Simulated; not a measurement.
# Os2I4, PBEsol: a self-consistent calculation at fixed positions

Program: an electronic-structure code (development build), plane waves with its own PAW datasets. The cell is a known structure type with other elements put in, at an estimated volume. It was generated, and needn't be a real material.

## Input

Lengths are in Å, energies in eV and positions fractional. Keys for the starting density, mixing and convergence are left out.

```yaml
crystal:
  lattice:
    - [4.11960423, 7.13535812, 0.0]
    - [-2.05980212, 3.56767906, 0.0]
    - [0.0, 0.0, 6.88300217]
  atoms:
    - { symbol: Os, position: [0.0, 0.0, 0.0] }
    - { symbol: Os, position: [0.5, 0.0, 0.0] }
    - { symbol: I, position: [0.166665, 0.33334, 0.25] }
    - { symbol: I, position: [0.666665, 0.33334, 0.25] }
    - { symbol: I, position: [0.333335, 0.66666, 0.75] }
    - { symbol: I, position: [0.833335, 0.66666, 0.75] }
kpoints:
  mp_grid: { grid: [3, 5, 3], shift: [0.0, 0.5, 0.0] }
magnetization:
  spin_polarized: false
scf:
  occupations: { method: fermi_dirac }
hamiltonian:
  pseudopotentials: { kind: paw }
  xc: pbesol
basis:
  ecutwfc: 420
```

## Result

- Free energy: -52225.7252 eV per cell, -8704.2875 eV per atom (its zero depends on the PAW datasets)
- Energy extrapolated to zero smearing: -52225.6805 eV per cell
- Valence electrons: 100
- k-points at the start of the run: 23
- Spin: not polarised

Electrons near each atom are the smooth valence density's integral over a sphere (radii in Å: Os 1.40, I 1.40). The spheres may overlap, only waves up to 11 Å⁻¹ are summed, and the values aren't ionic charges.

| Atom | Electrons |
|---|---|
| Os 1 | 14.41 |
| Os 2 | 14.41 |
| I 3 | 14.98 |
| I 4 | 14.98 |
| I 5 | 14.98 |
| I 6 | 14.98 |

Long-wave Fourier components of the smooth valence density, as the integral over the cell of the density times exp(-iG·r), in electrons:

| h k l | d, Å | Re | Im |
|---|---|---|---|
| 0 0 1 | 6.883 | 28.6 | 0.00 |
| 2 0 0 | 3.568 | -1.81 | 0.00 |
| 0 1 0 | 3.568 | -1.81 | 0.00 |
| 2 1 0 | 3.568 | -1.81 | 0.00 |
| 0 0 2 | 3.442 | -24.2 | 0.00 |
| 2 0 1 | 3.167 | -17.4 | 0.00 |
| 2 0 -1 | 3.167 | 55.4 | 0.00 |
| 0 1 1 | 3.167 | -17.4 | 0.00 |
| 0 1 -1 | 3.167 | 55.4 | 0.00 |
| 2 1 1 | 3.167 | 55.4 | 0.00 |
| 2 1 -1 | 3.167 | -17.4 | 0.00 |
| 2 0 2 | 2.477 | 31.2 | 0.00 |
| 2 0 -2 | 2.477 | 30.9 | 0.00 |
| 0 1 2 | 2.477 | 31.2 | 0.00 |

This state isn't known to be the ground state.
